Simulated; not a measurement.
# CdCrF6, r2SCAN +U with spin-orbit coupling: a self-consistent calculation at fixed positions

Program: an electronic-structure code (development build), plane waves with its own PAW datasets. The cell is strained, with displaced atoms. It was generated, and needn't be a real material.

## Input

Lengths are in Å, energies in eV and positions fractional. Keys for the starting density, mixing and convergence are left out.

```yaml
crystal:
  lattice:
    - [2.610548, 4.487132, 0.004034]
    - [-2.621133, 4.493243, 0.00449]
    - [0.003112, -2.988966, 4.721836]
  atoms:
    - { symbol: Cd, position: [0.484503, 0.499572, 0.484153] }
    - { symbol: Cr, position: [0.01682, 0.029102, 0.015523], spin: 3, spin_axis: [0.50287, 0.86436, 0.00078] }
    - { symbol: F, position: [0.199472, 0.622027, 0.772103] }
    - { symbol: F, position: [0.926123, 0.273224, 0.785333] }
    - { symbol: F, position: [0.601715, 0.94973, 0.764494] }
    - { symbol: F, position: [0.775941, 0.376293, 0.25236] }
    - { symbol: F, position: [0.072471, 0.789736, 0.197758] }
    - { symbol: F, position: [0.375651, 0.051934, 0.188425] }
kpoints:
  mp_grid: { grid: [4, 4, 4], shift: [0.0, 0.0, 0.5] }
magnetization:
  noncollinear: true
  spin_orbit: true
scf:
  occupations: { method: fermi_dirac }
hamiltonian:
  pseudopotentials: { kind: paw_fr }
  xc: r2scan
  hubbard:
    projectors: all-electron-ortho-atomic
    sites: [{ species: Cr, l: d, u_eff: 2.19 }]
basis:
  ecutwfc: 500
```

## Result

- Free energy: -16501.1183 eV per cell, -2062.6398 eV per atom (its zero depends on the PAW datasets)
- Energy extrapolated to zero smearing: -16501.1176 eV per cell
- Valence electrons: 76
- k-points at the start of the run: 64
- Spin: spinor wavefunctions
- Total spin moment of the cell: about (1.0, 1.7, 0.0) μB

Electrons near each atom are the smooth valence density's integral over a sphere (radii in Å: Cd 1.40, Cr 1.40, F 0.96). The spheres may overlap, only waves up to 11 Å⁻¹ are summed, and the values aren't ionic charges. The spin moments are the program's own, under a smooth weight round each atom that overlaps its neighbours', so an atom can show some of a neighbour's spin and they needn't add up to the total.

| Atom | Electrons | Spin moment (x, y, z), μB |
|---|---|---|
| Cd 1 | 18.48 | 0.00, 0.00, 0.00 |
| Cr 2 | 14.60 | 0.94, 1.62, 0.00 |
| F 3 | 6.70 | 0.06, 0.10, 0.00 |
| F 4 | 6.70 | 0.04, 0.06, 0.00 |
| F 5 | 6.67 | 0.01, 0.01, 0.00 |
| F 6 | 6.75 | 0.07, 0.12, 0.00 |
| F 7 | 6.74 | 0.07, 0.12, 0.00 |
| F 8 | 6.77 | 0.10, 0.17, 0.00 |

Eigenvalues of the Hubbard occupation matrices (spin and orbital together):

- Cr 2 3d: 0.12 0.13 0.17 0.26 0.28 0.29 0.31 0.36 0.96 0.96

Long-wave Fourier components of the smooth valence density, as its integral over the cell times exp(-iG·r), in electrons:

| h k l | d, Å | Re | Im |
|---|---|---|---|
| 0 0 1 | 4.725 | 2.00 | -1.97 |
| 0 1 0 | 4.312 | -1.88 | -2.21 |
| 1 0 0 | 4.304 | -0.41 | -3.01 |
| 1 1 -1 | 4.278 | -0.97 | 1.84 |
| 0 1 -1 | 3.812 | 28.4 | 0.12 |
| 1 0 -1 | 3.807 | 27.5 | -2.67 |
| 1 1 0 | 3.796 | 25.7 | -2.76 |
| 0 1 1 | 2.791 | 22.5 | -2.08 |
| 1 0 1 | 2.789 | 21.1 | -1.26 |
| 1 1 -2 | 2.779 | 18.6 | -2.69 |
| 1 -1 0 | 2.616 | 2.78 | -0.03 |
| 1 2 -1 | 2.601 | 8.18 | -0.04 |
| 2 1 -1 | 2.596 | 7.03 | -0.94 |
| 0 1 -2 | 2.401 | -7.42 | 7.13 |

This state isn't known to be the ground state.
